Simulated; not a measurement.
# SrFe2As2, r2SCAN: a self-consistent calculation at fixed positions

Program: an electronic-structure code (development build), plane waves with its own PAW datasets. The cell matches entry 9016523 of the Crystallography Open Database, at 1.002 times its volume per atom.

## Input

Lengths are in Å, energies in eV and positions fractional. Keys for the starting density, mixing and convergence are left out.

```yaml
crystal:
  lattice:
    - [-2.790944, 2.760525, 0.0]
    - [0.0, 2.760525, 6.152205]
    - [2.790944, 2.760525, 0.0]
  atoms:
    - { symbol: Sr, position: [0.0, 0.0, 0.0] }
    - { symbol: Fe, position: [0.75, 0.5, 0.25] }
    - { symbol: Fe, position: [0.25, 0.5, 0.75] }
    - { symbol: As, position: [0.6388, 0.7224, 0.6388] }
    - { symbol: As, position: [0.3612, 0.2776, 0.3612] }
kpoints:
  mp_grid: { grid: [5, 3, 5], shift: [0.0, 0.0, 0.0] }
magnetization:
  spin_polarized: false
scf:
  occupations: { method: fermi_dirac, width: 0.0551 }
  lower_state_search: "off"
hamiltonian:
  pseudopotentials: { kind: paw }
  xc: r2scan
basis:
  ecutwfc: 500
```

## Result

- Free energy: -22257.7227 eV per cell, -4451.5445 eV per atom (its zero depends on the PAW datasets)
- Energy extrapolated to zero smearing: -22257.6980 eV per cell
- Valence electrons: 72
- k-points at the start of the run: 24
- Spin: not polarised

Electrons near each atom are the smooth valence density's integral over a sphere (radii in Å: Sr 1.40, Fe 1.40, As 1.40). The spheres may overlap, only waves up to 11 Å⁻¹ are summed, and the values aren't ionic charges.

| Atom | Electrons |
|---|---|
| Sr 1 | 8.05 |
| Fe 2 | 15.88 |
| Fe 3 | 15.88 |
| As 4 | 14.39 |
| As 5 | 14.39 |

Long-wave Fourier components of the smooth valence density, as its integral over the cell times exp(-iG·r), in electrons:

| h k l | d, Å | Re | Im |
|---|---|---|---|
| 0 1 0 | 6.152 | -26.1 | 0.00 |
| 0 0 1 | 3.740 | -8.96 | 0.00 |
| 0 1 1 | 3.740 | -8.96 | 0.00 |
| 1 0 0 | 3.740 | -8.96 | 0.00 |
| 1 1 0 | 3.740 | -8.96 | 0.00 |
| 0 2 0 | 3.076 | 8.58 | 0.00 |
| 0 1 -1 | 2.836 | 21.0 | 0.00 |
| 0 2 1 | 2.836 | 21.0 | 0.00 |
| 1 2 0 | 2.836 | 21.0 | 0.00 |
| 1 -1 0 | 2.836 | 21.0 | 0.00 |
| 1 0 -1 | 2.791 | 1.50 | 0.00 |
| 1 1 1 | 2.760 | 1.44 | 0.00 |
| 1 1 -1 | 2.542 | 21.3 | 0.00 |
| 1 -1 -1 | 2.542 | 21.3 | 0.00 |

This state isn't known to be the ground state.
